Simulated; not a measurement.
# Bi4Ce2Au2, PBE: a self-consistent calculation at fixed positions

Program: an electronic-structure code (development build), plane waves with its own PAW datasets. The cell is a known structure type with other elements put in, at an estimated volume. It was generated, and needn't be a real material.

## Input

Lengths are in Å, energies in eV and positions fractional. Keys for the starting density, mixing and convergence are left out.

```yaml
crystal:
  lattice:
    - [4.6857959, 0.0, 0.0]
    - [0.0, 4.6857959, 0.0]
    - [0.0, 0.0, 10.07096468]
  symmetry: { detect: false, time_reversal: true }
  atoms:
    - { symbol: Bi, position: [0.25, 0.25, 0.818] }
    - { symbol: Bi, position: [0.75, 0.75, 0.182] }
    - { symbol: Ce, position: [0.75, 0.75, 0.7622], spin: 1.0 }
    - { symbol: Ce, position: [0.25, 0.25, 0.2378], spin: 1.0 }
    - { symbol: Bi, position: [0.75, 0.25, 0.5] }
    - { symbol: Bi, position: [0.25, 0.75, 0.5] }
    - { symbol: Au, position: [0.75, 0.25, 0.0] }
    - { symbol: Au, position: [0.25, 0.75, 0.0] }
kpoints:
  mp_grid: { grid: [4, 4, 2], shift: [0.0, 0.0, 0.0] }
magnetization:
  spin_polarized: true
scf:
  occupations: { method: fermi_dirac, width: 0.012 }
  lower_state_search: "off"
hamiltonian:
  pseudopotentials: { kind: paw }
  xc: pbe
basis:
  ecutwfc: 420
```

## Result

- Free energy: -89040.5562 eV per cell, -11130.0695 eV per atom (its zero depends on the PAW datasets)
- Energy extrapolated to zero smearing: -89040.5517 eV per cell
- Valence electrons: 122
- k-points at the start of the run: 20
- Spin: collinear
- Total spin moment of the cell: about 0.0 μB

Electrons near each atom are the smooth valence density's integral over a sphere (radii in Å: Bi 1.40, Ce 1.40, Au 1.40). The spheres may overlap, only waves up to 11 Å⁻¹ are summed, and the values aren't ionic charges. The spin moments are the program's own, from other spheres that don't overlap.

| Atom | Electrons | Spin moment, μB |
|---|---|---|
| Bi 1 | 12.91 | 0.01 |
| Bi 2 | 12.91 | -0.01 |
| Ce 3 | 9.29 | -0.82 |
| Ce 4 | 9.29 | 0.82 |
| Bi 5 | 12.85 | 0.00 |
| Bi 6 | 12.85 | 0.00 |
| Au 7 | 17.84 | 0.00 |
| Au 8 | 17.84 | 0.00 |

Long-wave Fourier components of the smooth valence density, as the integral over the cell of the density times exp(-iG·r), in electrons:

| h k l | d, Å | Re | Im |
|---|---|---|---|
| 0 0 1 | 10.071 | 21.5 | 0.00 |
| 0 0 2 | 5.035 | 23.5 | 0.00 |
| 0 1 1 | 4.248 | 5.10 | 0.00 |
| 0 1 -1 | 4.248 | -5.10 | 0.00 |
| 1 0 1 | 4.248 | 5.10 | 0.00 |
| 1 0 -1 | 4.248 | -5.10 | 0.00 |
| 0 1 2 | 3.430 | 11.9 | 0.00 |
| 0 1 -2 | 3.430 | -11.9 | 0.00 |
| 1 0 2 | 3.430 | 11.9 | 0.00 |
| 1 0 -2 | 3.430 | -11.9 | 0.00 |
| 0 0 3 | 3.357 | -11.4 | 0.00 |
| 1 1 0 | 3.313 | 14.9 | 0.00 |
| 1 -1 0 | 3.313 | -14.9 | 0.00 |
| 1 1 1 | 3.147 | 0.22 | 0.00 |

This state isn't known to be the ground state. An open f shell has many self-consistent states, and a run often ends in a higher one.
